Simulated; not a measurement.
# Pr2Si4, RPBE: a self-consistent calculation at fixed positions

Program: an electronic-structure code (development build), plane waves with its own PAW datasets. The cell is a known structure type with other elements put in, at an estimated volume. It was generated, and needn't be a real material.

## Input

Lengths are in Å, energies in eV and positions fractional. Keys for the starting density, mixing and convergence are left out.

```yaml
crystal:
  lattice:
    - [0.0, 3.840005, 3.840005]
    - [3.840005, 0.0, 3.840005]
    - [3.840005, 3.840005, 0.0]
  atoms:
    - { symbol: Pr, position: [0.0, 0.0, 0.0] }
    - { symbol: Pr, position: [0.25, 0.25, 0.25] }
    - { symbol: Si, position: [0.625, 0.625, 0.625] }
    - { symbol: Si, position: [0.125, 0.625, 0.625] }
    - { symbol: Si, position: [0.625, 0.625, 0.125] }
    - { symbol: Si, position: [0.625, 0.125, 0.625] }
kpoints:
  mp_grid: { grid: [4, 4, 4], shift: [0.0, 0.0, 0.0] }
magnetization:
  spin_polarized: false
scf:
  occupations: { method: fermi_dirac }
  lower_state_search: "off"
hamiltonian:
  pseudopotentials: { kind: paw }
  xc: rpbe
basis:
  ecutwfc: 420
```

## Result

- Free energy: -16446.4331 eV per cell, -2741.0722 eV per atom (its zero depends on the PAW datasets)
- Energy extrapolated to zero smearing: -16446.0888 eV per cell
- Valence electrons: 42
- k-points at the start of the run: 8
- Spin: not polarised

Electrons near each atom are the smooth valence density's integral over a sphere (radii in Å: Pr 1.40, Si 1.40). The spheres may overlap, only waves up to 11 Å⁻¹ are summed, and the values aren't ionic charges.

| Atom | Electrons |
|---|---|
| Pr 1 | 10.58 |
| Pr 2 | 10.58 |
| Si 3 | 3.33 |
| Si 4 | 3.33 |
| Si 5 | 3.33 |
| Si 6 | 3.33 |

Long-wave Fourier components of the smooth valence density, as its integral over the cell times exp(-iG·r), in electrons:

| h k l | d, Å | Re | Im |
|---|---|---|---|
| 0 0 1 | 4.434 | 5.38 | -5.38 |
| 0 1 0 | 4.434 | 5.38 | -5.38 |
| 1 0 0 | 4.434 | 5.38 | -5.38 |
| 1 1 1 | 4.434 | 5.38 | 5.38 |
| 0 1 -1 | 2.715 | 9.43 | 0.00 |
| 1 0 -1 | 2.715 | 9.43 | 0.00 |
| 1 1 2 | 2.715 | 9.43 | 0.00 |
| 1 2 1 | 2.715 | 9.43 | 0.00 |
| 1 -1 0 | 2.715 | 9.43 | 0.00 |
| 2 1 1 | 2.715 | 9.43 | 0.00 |
| 0 1 2 | 2.316 | 3.96 | 3.96 |
| 0 2 1 | 2.316 | 3.96 | 3.96 |
| 1 0 2 | 2.316 | 3.96 | 3.96 |
| 1 1 -1 | 2.316 | 3.96 | -3.96 |

This state isn't known to be the ground state.
